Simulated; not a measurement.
# Si2Ru2Pd2, PBE: a self-consistent calculation at fixed positions

Program: an electronic-structure code (development build), plane waves with its own PAW datasets. The cell is a known structure type with other elements put in, then strained and with its atoms displaced. It was generated, and needn't be a real material.

## Input

Lengths are in Å, energies in eV and positions fractional. Keys for the starting density, mixing and convergence are left out.

```yaml
crystal:
  lattice:
    - [3.799816, 0.025305, 0.054007]
    - [0.025305, 3.806094, -0.065888]
    - [0.086324, -0.105314, 6.154918]
  atoms:
    - { symbol: Si, position: [0.244867, 0.251057, 0.173271] }
    - { symbol: Si, position: [0.739968, 0.717625, 0.802749] }
    - { symbol: Ru, position: [0.77276, 0.26293, 0.999865] }
    - { symbol: Ru, position: [0.266837, 0.726897, 0.989385] }
    - { symbol: Pd, position: [0.23772, 0.268822, 0.676012] }
    - { symbol: Pd, position: [0.742925, 0.744295, 0.313379] }
kpoints:
  mp_grid: { grid: [5, 5, 3], shift: [0.0, 0.5, 0.5] }
magnetization:
  spin_polarized: false
scf:
  occupations: { method: fermi_dirac }
  lower_state_search: "off"
hamiltonian:
  pseudopotentials: { kind: paw }
  xc: pbe
basis:
  ecutwfc: 420
```

## Result

- Free energy: -26973.3590 eV per cell, -4495.5598 eV per atom (its zero depends on the PAW datasets)
- Energy extrapolated to zero smearing: -26973.2808 eV per cell
- Valence electrons: 76
- k-points at the start of the run: 38
- Spin: not polarised

Electrons near each atom are the smooth valence density's integral over a sphere (radii in Å: Si 1.40, Ru 1.40, Pd 1.40). The spheres may overlap, only waves up to 11 Å⁻¹ are summed, and the values aren't ionic charges.

| Atom | Electrons |
|---|---|
| Si 1 | 4.70 |
| Si 2 | 4.58 |
| Ru 3 | 16.18 |
| Ru 4 | 16.18 |
| Pd 5 | 17.28 |
| Pd 6 | 17.23 |

Long-wave Fourier components of the smooth valence density, as its integral over the cell times exp(-iG·r), in electrons:

| h k l | d, Å | Re | Im |
|---|---|---|---|
| 0 0 1 | 6.150 | 17.1 | 0.68 |
| 0 1 0 | 3.804 | -5.14 | -0.03 |
| 1 0 0 | 3.798 | 0.81 | -0.03 |
| 0 1 -1 | 3.287 | -21.0 | 1.68 |
| 1 0 1 | 3.274 | 20.9 | 1.69 |
| 1 0 -1 | 3.191 | -20.4 | -0.64 |
| 0 1 1 | 3.186 | 17.5 | -0.82 |
| 0 0 2 | 3.075 | 2.89 | 0.07 |
| 1 1 0 | 2.707 | -5.39 | -2.30 |
| 1 -1 0 | 2.669 | 5.21 | 4.78 |
| 1 -1 1 | 2.489 | -24.8 | 0.65 |
| 1 1 -1 | 2.482 | 24.1 | -2.20 |
| 1 1 1 | 2.474 | 22.1 | -0.67 |
| 0 1 -2 | 2.433 | 15.5 | -1.68 |

This state isn't known to be the ground state.
